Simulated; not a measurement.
# MnAgV2As2, a composed functional: a self-consistent calculation at fixed positions

Program: an electronic-structure code (development build), plane waves with its own PAW datasets. The cell is a crystal's, with a point defect. It was generated, and needn't be a real material.

## Input

Lengths are in Å, energies in eV and positions fractional. Keys for the starting density, mixing and convergence are left out.

```yaml
crystal:
  lattice:
    - [3.873554, 0.011044, 0.058247]
    - [0.011044, 3.822361, 0.013615]
    - [0.101455, 0.023715, 6.672253]
  atoms:
    - { symbol: Mn, position: [0.051134, 0.54691, 0.364033] }
    - { symbol: Ag, position: [0.491273, 0.010751, 0.681397] }
    - { symbol: V, position: [0.028312, 0.988329, 0.990584] }
    - { symbol: V, position: [0.57095, 0.463036, 0.077006] }
    - { symbol: As, position: [0.010153, 0.451767, 0.754742] }
    - { symbol: As, position: [0.521903, 0.02223, 0.264716] }
kpoints:
  mp_grid: { grid: [5, 5, 3], shift: [0.0, 0.5, 0.0] }
magnetization:
  spin_polarized: false
scf:
  occupations: { method: methfessel_paxton, width: 0.0119 }
  lower_state_search: "off"
hamiltonian:
  pseudopotentials: { kind: paw }
  xc: { exchange: r2scan, correlation: pbe }
basis:
  ecutwfc: 500
```

## Result

- Free energy: -27066.1206 eV per cell, -4511.0201 eV per atom (its zero depends on the PAW datasets)
- Energy extrapolated to zero smearing: -27066.1207 eV per cell
- Valence electrons: 90
- k-points at the start of the run: 38
- Spin: not polarised

Electrons near each atom are the smooth valence density's integral over a sphere (radii in Å: Mn 1.40, Ag 1.40, V 1.40, As 1.40). The spheres may overlap, only waves up to 11 Å⁻¹ are summed, and the values aren't ionic charges.

| Atom | Electrons |
|---|---|
| Mn 1 | 14.19 |
| Ag 2 | 18.14 |
| V 3 | 12.31 |
| V 4 | 12.59 |
| As 5 | 14.40 |
| As 6 | 14.64 |

Long-wave Fourier components of the smooth valence density, as its integral over the cell times exp(-iG·r), in electrons:

| h k l | d, Å | Re | Im |
|---|---|---|---|
| 0 0 1 | 6.670 | 4.94 | 0.65 |
| 1 0 0 | 3.872 | -2.48 | -1.20 |
| 0 1 0 | 3.822 | 3.92 | -4.16 |
| 1 0 1 | 3.394 | 3.91 | 9.88 |
| 0 0 2 | 3.335 | -17.8 | -3.18 |
| 0 1 1 | 3.326 | 5.15 | 1.14 |
| 0 1 -1 | 3.306 | -2.76 | -6.97 |
| 1 0 -1 | 3.306 | -0.37 | -1.09 |
| 1 1 0 | 2.728 | -22.7 | 3.75 |
| 1 -1 0 | 2.713 | -26.1 | -4.62 |
| 1 0 2 | 2.566 | 14.3 | 23.2 |
| 1 1 1 | 2.548 | 31.5 | -13.3 |
| 1 -1 1 | 2.527 | 19.2 | -9.83 |
| 0 1 2 | 2.522 | -7.19 | -5.64 |

This state isn't known to be the ground state.
